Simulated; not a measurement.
# Eu2Pd6B2, a composed functional: a self-consistent calculation at fixed positions

Program: an electronic-structure code (development build), plane waves with its own PAW datasets. The cell is strained, with displaced atoms. It was generated, and needn't be a real material.

## Input

Lengths are in Å, energies in eV and positions fractional. Keys for the starting density, mixing and convergence are left out.

```yaml
crystal:
  lattice:
    - [4.202685, 0.005318, -4.175314]
    - [0.026173, 4.243008, 0.020854]
    - [4.012394, 0.047027, 3.985023]
  atoms:
    - { symbol: Eu, position: [0.013564, 0.948462, 0.007782] }
    - { symbol: Eu, position: [0.500653, 0.027181, 0.49436] }
    - { symbol: Pd, position: [0.274584, 0.468775, 0.752885] }
    - { symbol: Pd, position: [0.754611, 0.495991, 0.215152] }
    - { symbol: Pd, position: [0.056103, 0.998651, 0.484451] }
    - { symbol: Pd, position: [0.479799, 1.0e-05, 0.014544] }
    - { symbol: Pd, position: [0.241607, 0.51707, 0.280457] }
    - { symbol: Pd, position: [0.755665, 0.503596, 0.751288] }
    - { symbol: B, position: [0.02835, 0.476652, 0.500269] }
    - { symbol: B, position: [0.47459, 0.484097, 0.037991] }
kpoints:
  mp_grid: { grid: [3, 4, 3], shift: [0.0, 0.5, 0.0] }
magnetization:
  spin_polarized: false
scf:
  occupations: { method: fermi_dirac }
  lower_state_search: "off"
hamiltonian:
  pseudopotentials: { kind: paw }
  xc: { exchange: slater, correlation: none }
basis:
  ecutwfc: 420
```

## Result

- Free energy: -57417.8239 eV per cell, -5741.7824 eV per atom (its zero depends on the PAW datasets)
- Energy extrapolated to zero smearing: -57416.9361 eV per cell
- Valence electrons: 148
- k-points at the start of the run: 18
- Spin: not polarised

Electrons near each atom are the smooth valence density's integral over a sphere (radii in Å: Eu 1.40, Pd 1.40, B 1.15). The spheres may overlap, only waves up to 11 Å⁻¹ are summed, and the values aren't ionic charges.

| Atom | Electrons |
|---|---|
| Eu 1 | 15.00 |
| Eu 2 | 15.01 |
| Pd 3 | 17.78 |
| Pd 4 | 17.68 |
| Pd 5 | 17.72 |
| Pd 6 | 17.66 |
| Pd 7 | 18.16 |
| Pd 8 | 17.48 |
| B 9 | 3.74 |
| B 10 | 3.60 |

Long-wave Fourier components of the smooth valence density, as its integral over the cell times exp(-iG·r), in electrons:

| h k l | d, Å | Re | Im |
|---|---|---|---|
| 1 0 0 | 5.924 | -1.50 | -9.29 |
| 0 0 1 | 5.654 | 0.77 | -4.05 |
| 0 1 0 | 4.243 | -8.30 | 0.15 |
| 1 0 1 | 4.104 | -7.75 | 5.14 |
| 1 0 -1 | 4.077 | -5.76 | 10.1 |
| 1 1 0 | 3.452 | -1.49 | -1.12 |
| 1 -1 0 | 3.446 | 0.13 | -12.6 |
| 0 1 1 | 3.420 | 2.26 | 1.52 |
| 0 1 -1 | 3.368 | -4.31 | 8.04 |
| 1 1 1 | 2.969 | -1.39 | -3.43 |
| 2 0 0 | 2.962 | -4.12 | -2.52 |
| 1 -1 -1 | 2.955 | -1.10 | -10.3 |
| 1 -1 1 | 2.931 | -1.39 | 1.24 |
| 1 1 -1 | 2.924 | -1.00 | 0.92 |

This state isn't known to be the ground state.
